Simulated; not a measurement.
# I5Hg, PBE with spin-orbit coupling: a self-consistent calculation at fixed positions

Program: an electronic-structure code (development build), plane waves with its own PAW datasets. The cell is a known structure type with other elements put in, at an estimated volume. It was generated, and needn't be a real material.

## Input

Lengths are in Å, energies in eV and positions fractional. Keys for the starting density, mixing and convergence are left out.

```yaml
crystal:
  lattice:
    - [3.527659, 6.11008, 0.0]
    - [-3.527659, 6.11008, 0.0]
    - [0.0, 0.0, 5.74247]
  atoms:
    - { symbol: I, position: [0.3333, 0.3334, 0.0] }
    - { symbol: I, position: [0.6666, 0.6667, 0.0] }
    - { symbol: I, position: [0.5, 0.5, 0.5] }
    - { symbol: I, position: [0.5, 0.0, 0.5] }
    - { symbol: I, position: [0.0, 0.5, 0.5] }
    - { symbol: Hg, position: [0.0, 0.0, 0.0] }
kpoints:
  mp_grid: { grid: [3, 3, 3], shift: [0.0, 0.0, 0.5] }
magnetization:
  noncollinear: true
  spin_orbit: true
scf:
  occupations: { method: cold, width: 0.0456 }
hamiltonian:
  pseudopotentials: { kind: paw_fr }
  xc: pbe
basis:
  ecutwfc: 420
```

## Result

- Free energy: -51432.0457 eV per cell, -8572.0076 eV per atom (its zero depends on the PAW datasets)
- Energy extrapolated to zero smearing: -51432.0468 eV per cell
- Valence electrons: 105
- k-points at the start of the run: 8
- Spin: spinor wavefunctions, with every site's spin moment under 0.01 μB

Electrons near each atom are the smooth valence density's integral over a sphere (radii in Å: I 1.40, Hg 1.40). The spheres may overlap, only waves up to 11 Å⁻¹ are summed, and the values aren't ionic charges.

| Atom | Electrons |
|---|---|
| I 1 | 14.93 |
| I 2 | 14.93 |
| I 3 | 14.90 |
| I 4 | 14.90 |
| I 5 | 14.90 |
| Hg 6 | 18.45 |

Long-wave Fourier components of the smooth valence density, as its integral over the cell times exp(-iG·r), in electrons:

| h k l | d, Å | Re | Im |
|---|---|---|---|
| 0 1 0 | 6.110 | -11.7 | 0.00 |
| 1 0 0 | 6.110 | -11.7 | 0.00 |
| 1 1 0 | 6.110 | -11.7 | 0.00 |
| 0 0 1 | 5.742 | 3.08 | 0.00 |
| 0 1 1 | 4.184 | 15.4 | 0.00 |
| 0 1 -1 | 4.184 | 15.4 | 0.00 |
| 1 0 1 | 4.184 | 15.4 | 0.00 |
| 1 0 -1 | 4.184 | 15.4 | 0.00 |
| 1 1 1 | 4.184 | 15.4 | 0.00 |
| 1 1 -1 | 4.184 | 15.4 | 0.00 |
| 1 -1 0 | 3.528 | 25.4 | 0.01 |
| 2 1 0 | 3.528 | 25.4 | 0.01 |
| 1 2 0 | 3.528 | 25.4 | -0.01 |
| 0 2 0 | 3.055 | 33.1 | 0.01 |

This state isn't known to be the ground state.
